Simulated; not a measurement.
# Cl8Li6Co, r2SCAN +U: a self-consistent calculation at fixed positions

Program: an electronic-structure code (development build), plane waves with its own PAW datasets. The cell is disordered. It was generated, and needn't be a real material.

## Input

Lengths are in Å, energies in eV and positions fractional. Keys for the starting density, mixing and convergence are left out.

```yaml
crystal:
  lattice:
    - [6.313489, -1.326581, 0.20453]
    - [-0.338001, 6.913396, -0.447117]
    - [0.77854, -1.110159, 6.448895]
  atoms:
    - { symbol: Cl, position: [0.290851, 0.404402, 0.895766] }
    - { symbol: Cl, position: [0.047746, 0.782674, 0.67844] }
    - { symbol: Cl, position: [0.980936, 0.300733, 0.21337] }
    - { symbol: Cl, position: [0.359073, 0.617746, 0.623903] }
    - { symbol: Cl, position: [0.624455, 0.925963, 0.534853] }
    - { symbol: Cl, position: [0.906446, 0.08932, 0.862164] }
    - { symbol: Cl, position: [0.64354, 0.327775, 0.946351] }
    - { symbol: Cl, position: [0.65702, 0.747895, 0.849222] }
    - { symbol: Li, position: [0.276923, 0.042009, 0.980926] }
    - { symbol: Li, position: [0.748475, 0.570311, 0.429922] }
    - { symbol: Li, position: [0.485683, 0.168061, 0.353237] }
    - { symbol: Li, position: [0.966683, 0.371381, 0.630829] }
    - { symbol: Li, position: [0.382349, 0.730098, 0.205388] }
    - { symbol: Li, position: [0.983166, 0.638807, 0.033204] }
    - { symbol: Co, position: [0.039553, 0.976652, 0.376479] }
kpoints:
  mp_grid: { grid: [3, 3, 3], shift: [0.0, 0.0, 0.5] }
magnetization:
  spin_polarized: false
scf:
  occupations: { method: gaussian, width: 0.0302 }
  lower_state_search: "off"
hamiltonian:
  pseudopotentials: { kind: paw }
  xc: r2scan
  hubbard:
    projectors: all-electron-ortho-atomic
    sites: [{ species: Co, l: d, u_eff: 3.21 }]
basis:
  ecutwfc: 500
```

## Result

- Free energy: -15033.4719 eV per cell, -1002.2315 eV per atom (its zero depends on the PAW datasets)
- Energy extrapolated to zero smearing: -15033.4690 eV per cell
- Valence electrons: 91
- k-points at the start of the run: 14
- Spin: not polarised

Electrons near each atom are the smooth valence density's integral over a sphere (radii in Å: Cl 1.28, Li 1.40, Co 1.39). The spheres may overlap, only waves up to 11 Å⁻¹ are summed, and the values aren't ionic charges.

| Atom | Electrons |
|---|---|
| Cl 1 | 6.27 |
| Cl 2 | 6.25 |
| Cl 3 | 6.25 |
| Cl 4 | 6.29 |
| Cl 5 | 6.25 |
| Cl 6 | 6.23 |
| Cl 7 | 6.22 |
| Cl 8 | 6.28 |
| Li 9 | 2.45 |
| Li 10 | 2.45 |
| Li 11 | 2.33 |
| Li 12 | 2.48 |
| Li 13 | 2.41 |
| Li 14 | 2.46 |
| Co 15 | 16.03 |

Eigenvalues of the Hubbard occupation matrices (for one spin):

- Co 15 3d: 0.10 0.92 0.97 0.99 0.99

Long-wave Fourier components of the smooth valence density, as its integral over the cell times exp(-iG·r), in electrons:

| h k l | d, Å | Re | Im |
|---|---|---|---|
| 0 1 0 | 6.572 | 10.9 | 4.23 |
| 0 0 1 | 6.349 | -4.49 | 5.29 |
| 1 0 0 | 6.190 | 15.4 | 0.65 |
| 0 1 -1 | 5.106 | -6.19 | -2.59 |
| 1 -1 0 | 5.106 | 13.6 | 6.03 |
| 1 0 1 | 4.748 | -10.4 | -7.97 |
| 1 -1 1 | 4.612 | -11.1 | -0.56 |
| 1 0 -1 | 4.172 | -3.66 | 12.5 |
| 0 1 1 | 4.168 | -19.2 | -21.1 |
| 1 1 0 | 4.077 | 15.6 | -0.76 |
| 1 -1 -1 | 3.550 | 3.18 | 2.02 |
| 1 1 -1 | 3.494 | 3.17 | 4.85 |
| 1 1 1 | 3.371 | -14.3 | -4.41 |
| 0 2 0 | 3.286 | 5.19 | 5.95 |

This state isn't known to be the ground state.
